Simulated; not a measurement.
# Pt4Ga4Fe4Co, PBE: a self-consistent calculation at fixed positions

Program: an electronic-structure code (development build), plane waves with its own PAW datasets. The cell is a crystal's, with a point defect. It was generated, and needn't be a real material.

## Input

Lengths are in Å, energies in eV and positions fractional. Keys for the starting density, mixing and convergence are left out.

```yaml
crystal:
  lattice:
    - [6.07972, 0.075058, 0.053957]
    - [0.075058, 6.236846, -0.01052]
    - [0.053957, -0.01052, 6.095468]
  atoms:
    - { symbol: Pt, position: [0.996471, 0.99982, 0.995906] }
    - { symbol: Pt, position: [0.494399, 0.998552, 0.501817] }
    - { symbol: Pt, position: [0.504077, 0.506076, 0.000914] }
    - { symbol: Pt, position: [0.996389, 0.495024, 0.506364] }
    - { symbol: Ga, position: [0.371931, 0.380399, 0.3692] }
    - { symbol: Ga, position: [0.124065, 0.631611, 0.878739] }
    - { symbol: Ga, position: [0.868992, 0.124251, 0.618874] }
    - { symbol: Ga, position: [0.626095, 0.88214, 0.127645] }
    - { symbol: Fe, position: [0.620556, 0.616322, 0.613179] }
    - { symbol: Fe, position: [0.882286, 0.375592, 0.123145] }
    - { symbol: Fe, position: [0.126867, 0.877489, 0.377154] }
    - { symbol: Fe, position: [0.389318, 0.120689, 0.870873] }
    - { symbol: Co, position: [0.44866, 0.67874, 0.352712] }
kpoints:
  mp_grid: { grid: [3, 3, 3], shift: [0.5, 0.5, 0.5] }
magnetization:
  spin_polarized: false
scf:
  occupations: { method: fermi_dirac }
  lower_state_search: "off"
hamiltonian:
  pseudopotentials: { kind: paw }
  xc: pbe
basis:
  ecutwfc: 420
```

## Result

- Free energy: -88262.9041 eV per cell, -6789.4542 eV per atom (its zero depends on the PAW datasets)
- Energy extrapolated to zero smearing: -88262.3832 eV per cell
- Valence electrons: 205
- k-points at the start of the run: 14
- Spin: not polarised

Electrons near each atom are the smooth valence density's integral over a sphere (radii in Å: Pt 1.40, Ga 1.40, Fe 1.40, Co 1.39). The spheres may overlap, only waves up to 11 Å⁻¹ are summed, and the values aren't ionic charges.

| Atom | Electrons |
|---|---|
| Pt 1 | 17.05 |
| Pt 2 | 17.29 |
| Pt 3 | 17.12 |
| Pt 4 | 17.07 |
| Ga 5 | 12.72 |
| Ga 6 | 12.00 |
| Ga 7 | 11.99 |
| Ga 8 | 12.33 |
| Fe 9 | 16.02 |
| Fe 10 | 15.30 |
| Fe 11 | 15.48 |
| Fe 12 | 15.32 |
| Co 13 | 18.33 |

Long-wave Fourier components of the smooth valence density, as its integral over the cell times exp(-iG·r), in electrons:

| h k l | d, Å | Re | Im |
|---|---|---|---|
| 0 1 0 | 6.235 | -6.46 | 14.3 |
| 0 0 1 | 6.095 | -10.4 | -12.6 |
| 1 0 0 | 6.078 | -15.7 | -4.09 |
| 1 1 0 | 4.406 | 11.2 | -16.4 |
| 0 1 -1 | 4.367 | -6.42 | -18.3 |
| 0 1 1 | 4.350 | 15.2 | -6.70 |
| 1 0 1 | 4.342 | 4.84 | 8.99 |
| 1 -1 0 | 4.300 | -0.46 | 9.51 |
| 1 0 -1 | 4.266 | 13.1 | -2.11 |
| 1 1 1 | 3.588 | 2.81 | -2.28 |
| 1 1 -1 | 3.554 | 20.1 | 19.1 |
| 1 -1 1 | 3.539 | 28.1 | -7.48 |
| 1 -1 -1 | 3.489 | 2.47 | -7.51 |
| 0 2 0 | 3.118 | 40.0 | -9.87 |

This state isn't known to be the ground state.
